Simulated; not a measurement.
# PbBi4O9, a composed functional: a self-consistent calculation at fixed positions

Program: an electronic-structure code (development build), plane waves with its own PAW datasets. The cell is a slab in vacuum. It was generated, and needn't be a real material.

## Input

Lengths are in Å, energies in eV and positions fractional. Keys for the starting density, mixing and convergence are left out.

```yaml
crystal:
  lattice:
    - [7.364775, 0.0, 0.0]
    - [-3.081614, -6.693276, 0.0]
    - [0.0, 0.0, 21.02300267]
  atoms:
    - { symbol: Pb, position: [0.896738, 0.898741, 0.48236131] }
    - { symbol: Bi, position: [0.567431, 0.181037, 0.47604236] }
    - { symbol: O, position: [0.967803, 0.12911, 0.59568097] }
    - { symbol: O, position: [0.384316, 0.530215, 0.58052271] }
    - { symbol: Bi, position: [0.327242, 0.750695, 0.54741794] }
    - { symbol: Bi, position: [0.047481, 0.472944, 0.41080637] }
    - { symbol: O, position: [0.137144, 0.653718, 0.48206682] }
    - { symbol: Bi, position: [0.27106, 0.24635, 0.58210949] }
    - { symbol: O, position: [0.303793, 0.135751, 0.51008541] }
    - { symbol: O, position: [0.639233, 0.486151, 0.44063026] }
    - { symbol: O, position: [0.852173, 0.226726, 0.44020341] }
    - { symbol: O, position: [0.560195, 0.917352, 0.50990057] }
    - { symbol: O, position: [0.47877, 0.104316, 0.40431903] }
    - { symbol: O, position: [0.660885, 0.301863, 0.55692456] }
kpoints:
  mp_grid: { grid: [3, 3, 1], shift: [0.5, 0.5, 0.0] }
magnetization:
  spin_polarized: false
scf:
  occupations: { method: gaussian, width: 0.0478 }
  lower_state_search: "off"
hamiltonian:
  pseudopotentials: { kind: paw }
  xc: { exchange: r2scan, correlation: pbesol }
efield:
  axis: 3
  dipole_correction: true
basis:
  ecutwfc: 500
```

## Result

- Free energy: -66744.3931 eV per cell, -4767.4567 eV per atom (its zero depends on the PAW datasets)
- Energy extrapolated to zero smearing: -66744.3869 eV per cell
- Valence electrons: 128
- k-points at the start of the run: 5
- Spin: not polarised

Electrons near each atom are the smooth valence density's integral over a sphere (radii in Å: Pb 1.40, Bi 1.40, O 0.95). The spheres may overlap, only waves up to 11 Å⁻¹ are summed, and the values aren't ionic charges.

| Atom | Electrons |
|---|---|
| Pb 1 | 11.63 |
| Bi 2 | 14.37 |
| O 3 | 5.49 |
| O 4 | 5.86 |
| Bi 5 | 13.67 |
| Bi 6 | 13.13 |
| O 7 | 5.93 |
| Bi 8 | 13.56 |
| O 9 | 6.02 |
| O 10 | 5.46 |
| O 11 | 5.83 |
| O 12 | 5.94 |
| O 13 | 5.98 |
| O 14 | 5.61 |

Long-wave Fourier components of the smooth valence density, as its integral over the cell times exp(-iG·r), in electrons:

| h k l | d, Å | Re | Im |
|---|---|---|---|
| 0 0 1 | 21.023 | -117 | 0.77 |
| 0 0 2 | 10.511 | 88.8 | -1.29 |
| 0 0 3 | 7.008 | -51.8 | 1.29 |
| 0 1 0 | 6.693 | 4.43 | -21.8 |
| 1 0 0 | 6.690 | -9.15 | -11.9 |
| 0 1 1 | 6.378 | -5.19 | 21.9 |
| 0 1 -1 | 6.378 | -6.24 | 14.4 |
| 1 0 1 | 6.375 | 20.4 | 4.40 |
| 1 0 -1 | 6.375 | -1.34 | 15.1 |
| 1 -1 0 | 6.203 | -16.1 | 0.40 |
| 1 -1 1 | 5.950 | 10.1 | 14.6 |
| 1 -1 -1 | 5.950 | 20.3 | -13.2 |
| 0 1 2 | 5.646 | 8.87 | -14.4 |
| 0 1 -2 | 5.646 | 9.38 | -2.60 |

This state isn't known to be the ground state.
